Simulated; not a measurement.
# YbSi2Ru2Lu, PBEsol +U with spin-orbit coupling: a self-consistent calculation at fixed positions

Program: an electronic-structure code (development build), plane waves with its own PAW datasets. The cell is a crystal's, with a point defect. It was generated, and needn't be a real material.

## Input

Lengths are in Å, energies in eV and positions fractional. Keys for the starting density, mixing and convergence are left out.

```yaml
crystal:
  lattice:
    - [3.138437, 5.38001, 0.042859]
    - [-3.059486, 5.334427, 0.000124]
    - [0.02353, 0.013664, 3.416223]
  atoms:
    - { symbol: Yb, position: [0.976206, 0.031609, 0.014171] }
    - { symbol: Si, position: [0.313864, 0.355122, 0.019683] }
    - { symbol: Si, position: [0.671678, 0.654772, 0.987746] }
    - { symbol: Ru, position: [0.482848, 0.489647, 0.506441] }
    - { symbol: Lu, position: [0.519873, 0.978396, 0.491592] }
    - { symbol: Ru, position: [0.992513, 0.493609, 0.449931] }
kpoints:
  mp_grid: { grid: [4, 4, 5], shift: [0.5, 0.5, 0.5] }
magnetization:
  noncollinear: true
  spin_orbit: true
scf:
  occupations: { method: fermi_dirac }
hamiltonian:
  pseudopotentials: { kind: paw_fr }
  xc: pbesol
  hubbard:
    projectors: all-electron-ortho-atomic
    sites: [{ species: Yb, l: f, u: 6.96, j: 0.67 }]
basis:
  ecutwfc: 420
```

## Result

- Free energy: -41199.8904 eV per cell, -6866.6484 eV per atom (its zero depends on the PAW datasets)
- Energy extrapolated to zero smearing: -41199.8070 eV per cell
- Valence electrons: 89
- k-points at the start of the run: 40
- Spin: spinor wavefunctions, with every site's spin moment under 0.01 μB

Electrons near each atom are the smooth valence density's integral over a sphere (radii in Å: Yb 1.40, Si 1.40, Ru 1.40, Lu 1.40). The spheres may overlap, only waves up to 11 Å⁻¹ are summed, and the values aren't ionic charges.

| Atom | Electrons |
|---|---|
| Yb 1 | 22.05 |
| Si 2 | 4.00 |
| Si 3 | 3.92 |
| Ru 4 | 15.23 |
| Lu 5 | 23.37 |
| Ru 6 | 15.30 |

Eigenvalues of the Hubbard occupation matrices (spin and orbital together):

- Yb 1 4f: 0.99 0.99 0.99 0.99 0.99 0.99 0.99 0.99 1.00 1.00 1.00 1.00 1.00 1.00

Long-wave Fourier components of the smooth valence density, as its integral over the cell times exp(-iG·r), in electrons:

| h k l | d, Å | Re | Im |
|---|---|---|---|
| 1 0 0 | 5.399 | -3.33 | 4.92 |
| 1 1 0 | 5.357 | -3.74 | -0.15 |
| 0 1 0 | 5.330 | 11.8 | -2.48 |
| 0 0 1 | 3.416 | -18.8 | -5.59 |
| 2 1 0 | 3.114 | 17.3 | -4.33 |
| 1 -1 0 | 3.099 | 1.06 | 10.8 |
| 1 2 0 | 3.075 | 1.35 | -7.91 |
| 1 0 1 | 2.908 | 32.5 | -3.02 |
| 1 1 1 | 2.890 | 31.3 | 1.29 |
| 0 1 -1 | 2.886 | 16.7 | -4.71 |
| 1 1 -1 | 2.870 | 31.7 | -4.25 |
| 1 0 -1 | 2.866 | 31.7 | 4.63 |
| 0 1 1 | 2.866 | 15.7 | -4.11 |
| 2 0 0 | 2.699 | 46.7 | 3.15 |

This state isn't known to be the ground state.
